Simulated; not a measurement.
# P2SrNi2, r2SCAN: a self-consistent calculation at fixed positions

Program: an electronic-structure code (development build), plane waves with its own PAW datasets. The cell is a known structure type with other elements put in, then strained and with its atoms displaced. It was generated, and needn't be a real material.

## Input

Lengths are in Å, energies in eV and positions fractional. Keys for the starting density, mixing and convergence are left out.

```yaml
crystal:
  lattice:
    - [-0.057421, 3.911273, -0.052178]
    - [3.856216, -0.057421, 0.0041]
    - [1.893738, 1.998957, -5.567927]
  atoms:
    - { symbol: P, position: [0.364011, 0.385246, 0.253531] }
    - { symbol: P, position: [0.621556, 0.635025, 0.754131] }
    - { symbol: Sr, position: [0.006786, 0.995312, 0.004811] }
    - { symbol: Ni, position: [0.761028, 0.24181, 0.508571] }
    - { symbol: Ni, position: [0.233344, 0.742626, 0.503232] }
kpoints:
  mp_grid: { grid: [5, 5, 3], shift: [0.5, 0.5, 0.0] }
magnetization:
  spin_polarized: false
scf:
  occupations: { method: fermi_dirac }
  lower_state_search: "off"
hamiltonian:
  pseudopotentials: { kind: paw }
  xc: r2scan
basis:
  ecutwfc: 500
```

## Result

- Free energy: -16767.6281 eV per cell, -3353.5256 eV per atom (its zero depends on the PAW datasets)
- Energy extrapolated to zero smearing: -16767.5623 eV per cell
- Valence electrons: 56
- k-points at the start of the run: 38
- Spin: not polarised

Electrons near each atom are the smooth valence density's integral over a sphere (radii in Å: P 1.39, Sr 1.40, Ni 1.38). The spheres may overlap, only waves up to 11 Å⁻¹ are summed, and the values aren't ionic charges.

| Atom | Electrons |
|---|---|
| P 1 | 4.66 |
| P 2 | 4.67 |
| Sr 3 | 8.10 |
| Ni 4 | 17.79 |
| Ni 5 | 17.77 |

Long-wave Fourier components of the smooth valence density, as the integral over the cell of the density times exp(-iG·r), in electrons:

| h k l | d, Å | Re | Im |
|---|---|---|---|
| 0 0 1 | 5.542 | -25.3 | 0.99 |
| 1 0 1 | 3.717 | -1.07 | -0.45 |
| 1 0 0 | 3.656 | 4.81 | -0.36 |
| 0 1 0 | 3.643 | 2.21 | 0.40 |
| 0 1 1 | 3.639 | 2.57 | 0.32 |
| 1 -1 0 | 2.786 | -19.0 | 0.86 |
| 0 0 2 | 2.771 | 27.2 | -2.05 |
| 1 0 2 | 2.721 | 9.11 | -0.60 |
| 1 1 1 | 2.705 | -19.0 | -1.06 |
| 0 1 -1 | 2.670 | 5.30 | 0.12 |
| 0 1 2 | 2.666 | 4.97 | -0.31 |
| 1 0 -1 | 2.651 | 3.94 | -0.02 |
| 1 -1 1 | 2.509 | 28.2 | -2.06 |
| 1 -1 -1 | 2.470 | 27.9 | -0.02 |

This state isn't known to be the ground state. Spin polarisation was switched off, and a magnetic state may lie much lower.
